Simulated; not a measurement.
# Al2Ni2O6, PBE +U: a self-consistent calculation at fixed positions

Program: an electronic-structure code (development build), plane waves with its own PAW datasets. The cell is a known structure type with other elements put in, at an estimated volume. It was generated, and needn't be a real material.

## Input

Lengths are in Å, energies in eV and positions fractional. Keys for the starting density, mixing and convergence are left out.

```yaml
crystal:
  lattice:
    - [-6.8730223, 0.0, 0.0]
    - [0.0, -2.44552105, 2.45198561]
    - [0.0, 2.44552105, 2.45198561]
  atoms:
    - { symbol: Al, position: [0.0, 0.0, 0.0] }
    - { symbol: Al, position: [0.5, 0.0, 0.0] }
    - { symbol: Ni, position: [0.25, 0.5169, 0.5169] }
    - { symbol: Ni, position: [0.75, 0.5169, 0.5169] }
    - { symbol: O, position: [0.0, 0.401, 0.401] }
    - { symbol: O, position: [0.5, 0.401, 0.401] }
    - { symbol: O, position: [0.25, 0.9926, 0.5046] }
    - { symbol: O, position: [0.75, 0.9926, 0.5046] }
    - { symbol: O, position: [0.25, 0.5046, 0.9926] }
    - { symbol: O, position: [0.75, 0.5046, 0.9926] }
kpoints:
  mp_grid: { grid: [3, 5, 5], shift: [0.5, 0.5, 0.5] }
magnetization:
  spin_polarized: true
scf:
  occupations: { method: fermi_dirac }
hamiltonian:
  pseudopotentials: { kind: paw }
  xc: pbe
  hubbard:
    projectors: all-electron-ortho-atomic
    sites:
      - { species: Ni, l: d, u_eff: 1.02 }
      - { species: O, l: p, u_eff: 5.03 }
    v: [{ species: [Ni, O], l: [d, p], v: 0.63, r_cut: 1.977 }]
basis:
  ecutwfc: 420
```

## Result

- Free energy: -16135.1966 eV per cell, -1613.5197 eV per atom (its zero depends on the PAW datasets)
- Energy extrapolated to zero smearing: -16135.1642 eV per cell
- Valence electrons: 78
- k-points at the start of the run: 18
- Spin: collinear
- Total spin moment of the cell: about 1.6 μB

Electrons near each atom are the smooth valence density's integral over a sphere (radii in Å: Al 1.40, Ni 1.38, O 0.95). The spheres may overlap, only waves up to 11 Å⁻¹ are summed, and the values aren't ionic charges. The spin moments are the program's own, from other spheres that don't overlap.

| Atom | Electrons | Spin moment, μB |
|---|---|---|
| Al 1 | 1.77 | 0.00 |
| Al 2 | 1.77 | 0.00 |
| Ni 3 | 20.94 | 0.61 |
| Ni 4 | 20.94 | 0.61 |
| O 5 | 5.88 | 0.09 |
| O 6 | 5.88 | 0.09 |
| O 7 | 5.95 | 0.03 |
| O 8 | 5.95 | 0.03 |
| O 9 | 5.95 | 0.03 |
| O 10 | 5.95 | 0.03 |

Long-wave Fourier components of the smooth valence density, as its integral over the cell times exp(-iG·r), in electrons:

| h k l | d, Å | Re | Im |
|---|---|---|---|
| 0 0 1 | 3.463 | -35.1 | -2.00 |
| 0 1 0 | 3.463 | -35.1 | -2.00 |
| 2 0 0 | 3.437 | -37.0 | 0.00 |
| 0 1 1 | 2.452 | 10.4 | 1.89 |
| 0 1 -1 | 2.446 | 16.3 | 0.00 |
| 2 0 1 | 2.439 | 17.5 | -7.78 |
| 2 0 -1 | 2.439 | 17.5 | 7.78 |
| 2 1 0 | 2.439 | 17.5 | -7.78 |
| 2 -1 0 | 2.439 | 17.5 | 7.78 |
| 2 1 1 | 1.996 | -6.41 | 10.4 |
| 2 -1 -1 | 1.996 | -6.41 | -10.4 |
| 2 1 -1 | 1.992 | -2.69 | 0.00 |
| 2 -1 1 | 1.992 | -2.69 | 0.00 |
| 0 0 2 | 1.732 | 29.0 | 0.83 |

This state isn't known to be the ground state.
